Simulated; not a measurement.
# CuF6, a composed functional: a self-consistent calculation at fixed positions

Program: an electronic-structure code (development build), plane waves with its own PAW datasets. The system is an isolated atom, molecule or cluster in a periodic box.

## Input

Lengths are in Å, energies in eV and positions fractional. Keys for the starting density, mixing and convergence are left out.

```yaml
crystal:
  lattice:
    - [11.170826, 0.0, 0.0]
    - [0.0, 11.170826, 0.0]
    - [0.0, 0.0, 11.170826]
  atoms:
    - { symbol: Cu, position: [0.5, 0.5, 0.5], spin: 1 }
    - { symbol: F, position: [0.661222138, 0.5, 0.5] }
    - { symbol: F, position: [0.5, 0.661222138, 0.5] }
    - { symbol: F, position: [0.338777862, 0.5, 0.5] }
    - { symbol: F, position: [0.5, 0.338777862, 0.5] }
    - { symbol: F, position: [0.5, 0.5, 0.661222138] }
    - { symbol: F, position: [0.5, 0.5, 0.338777862] }
kpoints:
  mp_grid: { grid: [1, 1, 1], shift: [0, 0, 0] }
magnetization:
  spin_polarized: true
scf:
  occupations: { method: fermi_dirac, width: 0.059 }
hamiltonian:
  pseudopotentials: { kind: paw }
  xc:
    exchange: pbe
    correlation: pbe
    exx: { coeff: 0.272, omega: 0.299 }
basis:
  ecutwfc: 420
```

## Result

- Free energy: -11457.0792 eV per cell, -1636.7256 eV per atom (its zero depends on the PAW datasets)
- Energy extrapolated to zero smearing: -11457.0792 eV per cell
- Valence electrons: 61
- k-points at the start of the run: 1
- Spin: collinear
- Total spin moment of the cell: about 1.0 μB

Electrons near each atom are the smooth valence density's integral over a sphere (radii in Å: Cu 1.40, F 0.96). The spheres may overlap, only waves up to 11 Å⁻¹ are summed, and the values aren't ionic charges. The spin moments are the program's own, from other spheres that don't overlap.

| Atom | Electrons | Spin moment, μB |
|---|---|---|
| Cu 1 | 20.59 | 0.14 |
| F 2 | 6.55 | -0.42 |
| F 3 | 6.52 | 0.28 |
| F 4 | 6.56 | 0.40 |
| F 5 | 6.52 | 0.28 |
| F 6 | 6.53 | -0.34 |
| F 7 | 6.46 | 0.61 |

Long-wave Fourier components of the smooth valence density, as its integral over the cell times exp(-iG·r), in electrons:

| h k l | d, Å | Re | Im |
|---|---|---|---|
| 0 0 1 | 11.171 | -53.2 | 0.07 |
| 0 1 0 | 11.171 | -53.1 | 0.00 |
| 1 0 0 | 11.171 | -53.1 | -0.01 |
| 0 1 1 | 7.899 | 45.6 | -0.08 |
| 0 1 -1 | 7.899 | 45.6 | 0.08 |
| 1 0 1 | 7.899 | 45.6 | -0.06 |
| 1 0 -1 | 7.899 | 45.6 | 0.08 |
| 1 1 0 | 7.899 | 45.6 | 0.00 |
| 1 -1 0 | 7.899 | 45.6 | 0.00 |
| 1 1 1 | 6.449 | -38.4 | 0.07 |
| 1 1 -1 | 6.449 | -38.4 | -0.08 |
| 1 -1 1 | 6.449 | -38.4 | 0.07 |
| 1 -1 -1 | 6.449 | -38.4 | -0.08 |
| 0 0 2 | 5.585 | 37.3 | -0.08 |

This state isn't known to be the ground state.
